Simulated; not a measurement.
# K4Ag2As2, r2SCAN: a self-consistent calculation at fixed positions

Program: an electronic-structure code (development build), plane waves with its own PAW datasets. The cell matches entry 7209309 of the Crystallography Open Database, at 1.001 times its volume per atom.

## Input

Lengths are in Å, energies in eV and positions fractional. Keys for the starting density, mixing and convergence are left out.

```yaml
crystal:
  lattice:
    - [5.011709, 3.961351, 0.0]
    - [5.011709, -3.961351, 0.0]
    - [0.0, 0.0, -6.022054]
  atoms:
    - { symbol: K, position: [0.6873, 0.9699, 0.753] }
    - { symbol: K, position: [0.3127, 0.0301, 0.253] }
    - { symbol: K, position: [0.9699, 0.6873, 0.247] }
    - { symbol: K, position: [0.0301, 0.3127, 0.747] }
    - { symbol: Ag, position: [0.4982, 0.4982, 0.0] }
    - { symbol: Ag, position: [0.5018, 0.5018, 0.5] }
    - { symbol: As, position: [0.2419, 0.7581, 0.75] }
    - { symbol: As, position: [0.7581, 0.2419, 0.25] }
kpoints:
  mp_grid: { grid: [3, 3, 3], shift: [0.0, 0.0, 0.5] }
magnetization:
  spin_polarized: false
scf:
  occupations: { method: fermi_dirac }
  lower_state_search: "off"
hamiltonian:
  pseudopotentials: { kind: paw }
  xc: r2scan
basis:
  ecutwfc: 500
```

## Result

- Free energy: -31110.9859 eV per cell, -3888.8732 eV per atom (its zero depends on the PAW datasets)
- Energy extrapolated to zero smearing: -31110.9858 eV per cell
- Valence electrons: 104
- k-points at the start of the run: 8
- Spin: not polarised

Electrons near each atom are the smooth valence density's integral over a sphere (radii in Å: K 1.40, Ag 1.40, As 1.40). The spheres may overlap, only waves up to 11 Å⁻¹ are summed, and the values aren't ionic charges.

| Atom | Electrons |
|---|---|
| K 1 | 7.84 |
| K 2 | 7.84 |
| K 3 | 7.84 |
| K 4 | 7.84 |
| Ag 5 | 18.12 |
| Ag 6 | 18.12 |
| As 7 | 14.09 |
| As 8 | 14.09 |

Long-wave Fourier components of the smooth valence density, as the integral over the cell of the density times exp(-iG·r), in electrons:

| h k l | d, Å | Re | Im |
|---|---|---|---|
| 0 1 0 | 6.215 | -23.9 | 0.00 |
| 1 0 0 | 6.215 | -23.9 | 0.00 |
| 1 1 0 | 5.012 | 43.2 | 0.00 |
| 0 1 1 | 4.325 | -15.2 | -0.08 |
| 0 1 -1 | 4.325 | 15.2 | -0.08 |
| 1 0 1 | 4.325 | 15.2 | -0.08 |
| 1 0 -1 | 4.325 | -15.2 | -0.08 |
| 1 -1 0 | 3.961 | 0.90 | 0.00 |
| 1 1 1 | 3.852 | 0.00 | 1.04 |
| 1 1 -1 | 3.852 | 0.00 | 1.04 |
| 1 -1 1 | 3.309 | -19.1 | 0.00 |
| 1 -1 -1 | 3.309 | 19.1 | 0.00 |
| 0 2 0 | 3.108 | 7.78 | 0.00 |
| 2 0 0 | 3.108 | 7.78 | 0.00 |

This state isn't known to be the ground state.
